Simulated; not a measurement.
# MnSnIr, PBE: a self-consistent calculation at fixed positions

Program: an electronic-structure code (development build), plane waves with its own PAW datasets. The cell matches entry 1522487 of the Crystallography Open Database, at 1.024 times its volume per atom.

## Input

Lengths are in Å, energies in eV and positions fractional. Keys for the starting density, mixing and convergence are left out.

```yaml
crystal:
  lattice:
    - [0.0, 3.115134, 3.115134]
    - [3.115134, 0.0, 3.115134]
    - [3.115134, 3.115134, 0.0]
  atoms:
    - { symbol: Mn, position: [0.0, 0.0, 0.0] }
    - { symbol: Sn, position: [0.25, 0.25, 0.25] }
    - { symbol: Ir, position: [0.5, 0.5, 0.5] }
kpoints:
  mp_grid: { grid: [5, 5, 5], shift: [0.0, 0.0, 0.0] }
magnetization:
  spin_polarized: false
scf:
  occupations: { method: fermi_dirac }
  lower_state_search: "off"
hamiltonian:
  pseudopotentials: { kind: paw }
  xc: pbe
basis:
  ecutwfc: 420
```

## Result

- Free energy: -21855.9238 eV per cell, -7285.3079 eV per atom (its zero depends on the PAW datasets)
- Energy extrapolated to zero smearing: -21855.7865 eV per cell
- Valence electrons: 46
- k-points at the start of the run: 10
- Spin: not polarised

Electrons near each atom are the smooth valence density's integral over a sphere (radii in Å: Mn 1.40, Sn 1.40, Ir 1.40). The spheres may overlap, only waves up to 11 Å⁻¹ are summed, and the values aren't ionic charges.

| Atom | Electrons |
|---|---|
| Mn 1 | 14.19 |
| Sn 2 | 12.54 |
| Ir 3 | 15.80 |

Long-wave Fourier components of the smooth valence density, as its integral over the cell times exp(-iG·r), in electrons:

| h k l | d, Å | Re | Im |
|---|---|---|---|
| 0 0 1 | 3.597 | -0.17 | -9.31 |
| 0 1 0 | 3.597 | -0.17 | -9.31 |
| 1 0 0 | 3.597 | -0.17 | -9.31 |
| 1 1 1 | 3.597 | -0.17 | 9.31 |
| 0 1 1 | 3.115 | 12.5 | 0.00 |
| 1 0 1 | 3.115 | 12.5 | 0.00 |
| 1 1 0 | 3.115 | 12.5 | 0.00 |
| 0 1 -1 | 2.203 | 20.8 | 0.00 |
| 1 0 -1 | 2.203 | 20.8 | 0.00 |
| 1 1 2 | 2.203 | 20.8 | 0.00 |
| 1 -1 0 | 2.203 | 20.8 | 0.00 |
| 1 2 1 | 2.203 | 20.8 | 0.00 |
| 2 1 1 | 2.203 | 20.8 | 0.00 |
| 0 1 2 | 1.879 | 2.01 | 4.70 |

This state isn't known to be the ground state.
